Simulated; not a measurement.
# Rb2Br6W, PBE +U: a self-consistent calculation at fixed positions

Program: an electronic-structure code (development build), plane waves with its own PAW datasets. The cell matches entry 8104193 of the Crystallography Open Database, at 1.039 times its volume per atom.

## Input

Lengths are in Å, energies in eV and positions fractional. Keys for the starting density, mixing and convergence are left out.

```yaml
crystal:
  lattice:
    - [0.0, 5.311072, 5.311072]
    - [5.311072, 0.0, 5.311072]
    - [5.311072, 5.311072, 0.0]
  atoms:
    - { symbol: Rb, position: [0.25, 0.25, 0.25] }
    - { symbol: Rb, position: [0.75, 0.75, 0.75] }
    - { symbol: Br, position: [0.75979, 0.24021, 0.24021] }
    - { symbol: Br, position: [0.24021, 0.75979, 0.24021] }
    - { symbol: Br, position: [0.24021, 0.75979, 0.75979] }
    - { symbol: Br, position: [0.75979, 0.24021, 0.75979] }
    - { symbol: Br, position: [0.24021, 0.24021, 0.75979] }
    - { symbol: Br, position: [0.75979, 0.75979, 0.24021] }
    - { symbol: W, position: [0.0, 0.0, 0.0] }
kpoints:
  mp_grid: { grid: [3, 3, 3], shift: [0.0, 0.0, 0.0] }
magnetization:
  spin_polarized: false
scf:
  occupations: { method: gaussian, width: 0.0731 }
  lower_state_search: "off"
hamiltonian:
  pseudopotentials: { kind: paw }
  xc: pbe
  hubbard:
    projectors: all-electron-ortho-atomic
    sites: [{ species: W, l: d, u_eff: 2.56 }]
basis:
  ecutwfc: 420
```

## Result

- Free energy: -33624.7365 eV per cell, -3736.0818 eV per atom (its zero depends on the PAW datasets)
- Energy extrapolated to zero smearing: -33624.7161 eV per cell
- Valence electrons: 74
- k-points at the start of the run: 4
- Spin: not polarised

Electrons near each atom are the smooth valence density's integral over a sphere (radii in Å: Rb 1.40, Br 1.40, W 1.40). The spheres may overlap, only waves up to 11 Å⁻¹ are summed, and the values aren't ionic charges.

| Atom | Electrons |
|---|---|
| Rb 1 | 7.43 |
| Rb 2 | 7.43 |
| Br 3 | 6.11 |
| Br 4 | 6.11 |
| Br 5 | 6.11 |
| Br 6 | 6.11 |
| Br 7 | 6.11 |
| Br 8 | 6.11 |
| W 9 | 12.22 |

Eigenvalues of the Hubbard occupation matrices (for one spin):

- W 9 5d: 0.40 0.40 0.50 0.50 0.50

Long-wave Fourier components of the smooth valence density, as its integral over the cell times exp(-iG·r), in electrons:

| h k l | d, Å | Re | Im |
|---|---|---|---|
| 0 0 1 | 6.133 | 13.7 | 0.00 |
| 0 1 0 | 6.133 | 13.7 | 0.00 |
| 1 0 0 | 6.133 | 13.7 | 0.00 |
| 1 1 1 | 6.133 | 13.7 | 0.00 |
| 0 1 1 | 5.311 | 8.36 | 0.00 |
| 1 0 1 | 5.311 | 8.36 | 0.00 |
| 1 1 0 | 5.311 | 8.36 | 0.00 |
| 0 1 -1 | 3.756 | 11.5 | 0.00 |
| 1 0 -1 | 3.756 | 11.5 | 0.00 |
| 1 1 2 | 3.756 | 11.5 | 0.00 |
| 1 2 1 | 3.756 | 11.5 | 0.00 |
| 1 -1 0 | 3.756 | 11.5 | 0.00 |
| 2 1 1 | 3.756 | 11.5 | 0.00 |
| 0 1 2 | 3.203 | 7.34 | 0.00 |

A later search on this cell and these settings reached a state 33 meV per atom lower, so the state above isn't the ground state.
